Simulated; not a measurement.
# Cd4As3Ag, PBE: a self-consistent calculation at fixed positions

Program: an electronic-structure code (development build), plane waves with its own PAW datasets. The cell is a known structure type with other elements put in, then strained and with its atoms displaced. It was generated, and needn't be a real material.

## Input

Lengths are in Å, energies in eV and positions fractional. Keys for the starting density, mixing and convergence are left out.

```yaml
crystal:
  lattice:
    - [2.116474, 3.656987, -0.005451]
    - [-2.143849, 3.672792, 0.000476]
    - [-0.006742, -2.450948, 11.368273]
  atoms:
    - { symbol: Cd, position: [0.090554, 0.034357, 0.273088] }
    - { symbol: Cd, position: [0.960288, 0.861746, 0.726888] }
    - { symbol: Cd, position: [0.301141, 0.195954, 0.879561] }
    - { symbol: Cd, position: [0.660243, 0.852845, 0.106504] }
    - { symbol: As, position: [0.200896, 0.185095, 0.662664] }
    - { symbol: As, position: [0.784123, 0.754364, 0.316784] }
    - { symbol: As, position: [0.984216, 0.059411, 0.011672] }
    - { symbol: Ag, position: [0.479062, 0.507404, 0.468728] }
kpoints:
  mp_grid: { grid: [5, 5, 2], shift: [0.5, 0.5, 0.0] }
magnetization:
  spin_polarized: false
scf:
  occupations: { method: fermi_dirac }
  lower_state_search: "off"
hamiltonian:
  pseudopotentials: { kind: paw }
  xc: pbe
basis:
  ecutwfc: 420
```

## Result

- Free energy: -55173.9825 eV per cell, -6896.7478 eV per atom (its zero depends on the PAW datasets)
- Energy extrapolated to zero smearing: -55173.9663 eV per cell
- Valence electrons: 144
- k-points at the start of the run: 26
- Spin: not polarised

Electrons near each atom are the smooth valence density's integral over a sphere (radii in Å: Cd 1.40, As 1.40, Ag 1.40). The spheres may overlap, only waves up to 11 Å⁻¹ are summed, and the values aren't ionic charges.

| Atom | Electrons |
|---|---|
| Cd 1 | 19.05 |
| Cd 2 | 18.96 |
| Cd 3 | 18.89 |
| Cd 4 | 19.00 |
| As 5 | 14.26 |
| As 6 | 14.39 |
| As 7 | 14.24 |
| Ag 8 | 17.83 |

Long-wave Fourier components of the smooth valence density, as its integral over the cell times exp(-iG·r), in electrons:

| h k l | d, Å | Re | Im |
|---|---|---|---|
| 0 0 1 | 11.367 | 6.57 | -4.24 |
| 0 0 2 | 5.683 | -15.0 | 2.96 |
| 0 0 3 | 3.789 | 18.3 | -8.40 |
| 0 1 0 | 3.674 | 39.7 | 3.57 |
| 1 0 0 | 3.649 | 17.5 | -6.38 |
| 1 1 -1 | 3.644 | -5.18 | 4.69 |
| 0 1 -1 | 3.610 | 7.47 | -4.47 |
| 1 0 -1 | 3.591 | -16.2 | -1.97 |
| 1 1 0 | 3.582 | -7.12 | -2.68 |
| 0 1 1 | 3.393 | 48.9 | -7.30 |
| 1 1 -2 | 3.369 | 14.8 | -6.57 |
| 1 0 1 | 3.368 | 32.2 | 10.1 |
| 0 1 -2 | 3.247 | -35.3 | 0.83 |
| 1 0 -2 | 3.237 | -43.5 | 8.44 |

This state isn't known to be the ground state.
